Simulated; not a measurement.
# BaNiF3, PBE +U: a self-consistent calculation at fixed positions

Program: an electronic-structure code (development build), plane waves with its own PAW datasets. The cell is a known structure type with other elements put in, then strained and with its atoms displaced. It was generated, and needn't be a real material.

## Input

Lengths are in Å, energies in eV and positions fractional. Keys for the starting density, mixing and convergence are left out.

```yaml
crystal:
  lattice:
    - [4.147372, -0.006283, -0.001071]
    - [-0.006283, 4.150339, -0.00216]
    - [-0.001071, -0.00216, 4.14749]
  atoms:
    - { symbol: Ba, position: [0.498362, 0.495972, 0.497278], spin: 0.0 }
    - { symbol: Ni, position: [0.012218, 0.99939, 0.003225], spin: 2.0 }
    - { symbol: F, position: [0.009878, 0.501664, 0.004368], spin: 0.0 }
    - { symbol: F, position: [0.48508, 0.00057, 0.991008], spin: 0.0 }
    - { symbol: F, position: [0.993202, 0.999241, 0.504313], spin: 0.0 }
kpoints:
  mp_grid: { grid: [4, 4, 4], shift: [0.5, 0.0, 0.0] }
magnetization:
  spin_polarized: true
scf:
  occupations: { method: fermi_dirac, width: 0.0442 }
  lower_state_search: "off"
hamiltonian:
  pseudopotentials: { kind: paw }
  xc: pbe
  hubbard:
    projectors: all-electron-ortho-atomic
    sites: [{ species: Ni, l: d, u_eff: 2.56 }]
basis:
  ecutwfc: 420
```

## Result

- Free energy: -14217.2771 eV per cell, -2843.4554 eV per atom (its zero depends on the PAW datasets)
- Energy extrapolated to zero smearing: -14217.2764 eV per cell
- Valence electrons: 49
- k-points at the start of the run: 32
- Spin: collinear
- Total spin moment of the cell: about 1.1 μB

Electrons near each atom are the smooth valence density's integral over a sphere (radii in Å: Ba 1.40, Ni 1.38, F 0.96). The spheres may overlap, only waves up to 11 Å⁻¹ are summed, and the values aren't ionic charges. The spin moments are the program's own, from other spheres that don't overlap.

| Atom | Electrons | Spin moment, μB |
|---|---|---|
| Ba 1 | 7.31 | -0.01 |
| Ni 2 | 17.73 | 0.96 |
| F 3 | 6.71 | 0.01 |
| F 4 | 6.72 | 0.03 |
| F 5 | 6.71 | 0.01 |

Eigenvalues of the Hubbard occupation matrices (spin up; spin down):

- Ni 2 3d: 0.99 0.99 0.99 0.99 0.99; 0.07 0.91 0.98 0.98 0.99

Long-wave Fourier components of the smooth valence density, as its integral over the cell times exp(-iG·r), in electrons:

| h k l | d, Å | Re | Im |
|---|---|---|---|
| 0 1 0 | 4.150 | 16.2 | -0.01 |
| 0 0 1 | 4.147 | 16.2 | -0.06 |
| 1 0 0 | 4.147 | 16.2 | -1.94 |
| 1 -1 0 | 2.938 | 11.4 | -1.18 |
| 0 1 -1 | 2.935 | 11.3 | -0.24 |
| 1 0 -1 | 2.933 | 11.4 | -1.56 |
| 0 1 1 | 2.932 | 11.3 | 0.53 |
| 1 0 1 | 2.932 | 11.4 | -2.62 |
| 1 1 0 | 2.929 | 11.4 | -0.71 |
| 1 -1 1 | 2.398 | -4.15 | -1.63 |
| 1 -1 -1 | 2.397 | -4.16 | -1.05 |
| 1 1 -1 | 2.394 | -4.13 | -0.97 |
| 1 1 1 | 2.391 | -4.10 | -1.55 |
| 0 2 0 | 2.075 | 24.4 | 0.06 |

This state isn't known to be the ground state.
